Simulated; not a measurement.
# Pd3Tl3Ru3, r2SCAN: a self-consistent calculation at fixed positions

Program: an electronic-structure code (development build), plane waves with its own PAW datasets. The cell is a known structure type with other elements put in, at an estimated volume. It was generated, and needn't be a real material.

## Input

Lengths are in Å, energies in eV and positions fractional. Keys for the starting density, mixing and convergence are left out.

```yaml
crystal:
  lattice:
    - [3.64602, 6.315087, 0.0]
    - [-3.64602, 6.315087, 0.0]
    - [0.0, 0.0, 3.530258]
  atoms:
    - { symbol: Pd, position: [0.0, 0.0, 0.5] }
    - { symbol: Tl, position: [0.245, 0.755, 0.0] }
    - { symbol: Tl, position: [0.755, 0.0, 0.0] }
    - { symbol: Tl, position: [0.0, 0.245, 0.0] }
    - { symbol: Pd, position: [0.3333, 0.3334, 0.0] }
    - { symbol: Pd, position: [0.6667, 0.6666, 0.0] }
    - { symbol: Ru, position: [0.585, 0.415, 0.5] }
    - { symbol: Ru, position: [0.415, 0.0, 0.5] }
    - { symbol: Ru, position: [0.0, 0.585, 0.5] }
kpoints:
  mp_grid: { grid: [3, 3, 5], shift: [0.0, 0.0, 0.0] }
magnetization:
  spin_polarized: false
scf:
  occupations: { method: tetrahedron }
  lower_state_search: "off"
hamiltonian:
  pseudopotentials: { kind: paw }
  xc: r2scan
basis:
  ecutwfc: 500
```

## Result

- Free energy: -72997.7385 eV per cell, -8110.8598 eV per atom (its zero depends on the PAW datasets)
- Valence electrons: 141
- k-points at the start of the run: 12
- Spin: not polarised

Electrons near each atom are the smooth valence density's integral over a sphere (radii in Å: Pd 1.40, Tl 1.40, Ru 1.40). The spheres may overlap, only waves up to 11 Å⁻¹ are summed, and the values aren't ionic charges.

| Atom | Electrons |
|---|---|
| Pd 1 | 17.93 |
| Tl 2 | 11.54 |
| Tl 3 | 11.54 |
| Tl 4 | 11.54 |
| Pd 5 | 17.33 |
| Pd 6 | 17.33 |
| Ru 7 | 14.79 |
| Ru 8 | 14.79 |
| Ru 9 | 14.79 |

Long-wave Fourier components of the smooth valence density, as its integral over the cell times exp(-iG·r), in electrons:

| h k l | d, Å | Re | Im |
|---|---|---|---|
| 0 1 0 | 6.315 | 1.46 | 0.00 |
| 1 0 0 | 6.315 | 1.48 | 0.00 |
| 1 1 0 | 6.315 | 1.48 | 0.00 |
| 1 2 0 | 3.646 | 18.2 | -5.29 |
| 1 -1 0 | 3.646 | 18.2 | -5.29 |
| 2 1 0 | 3.646 | 18.2 | 5.29 |
| 0 0 1 | 3.530 | 4.22 | 0.00 |
| 0 2 0 | 3.158 | 12.6 | 0.00 |
| 2 0 0 | 3.158 | 12.5 | 0.00 |
| 2 2 0 | 3.158 | 12.5 | 0.00 |
| 0 1 1 | 3.082 | -9.18 | 0.00 |
| 0 1 -1 | 3.082 | -9.18 | 0.00 |
| 1 0 1 | 3.082 | -9.16 | 0.00 |
| 1 0 -1 | 3.082 | -9.16 | 0.00 |

This state isn't known to be the ground state.
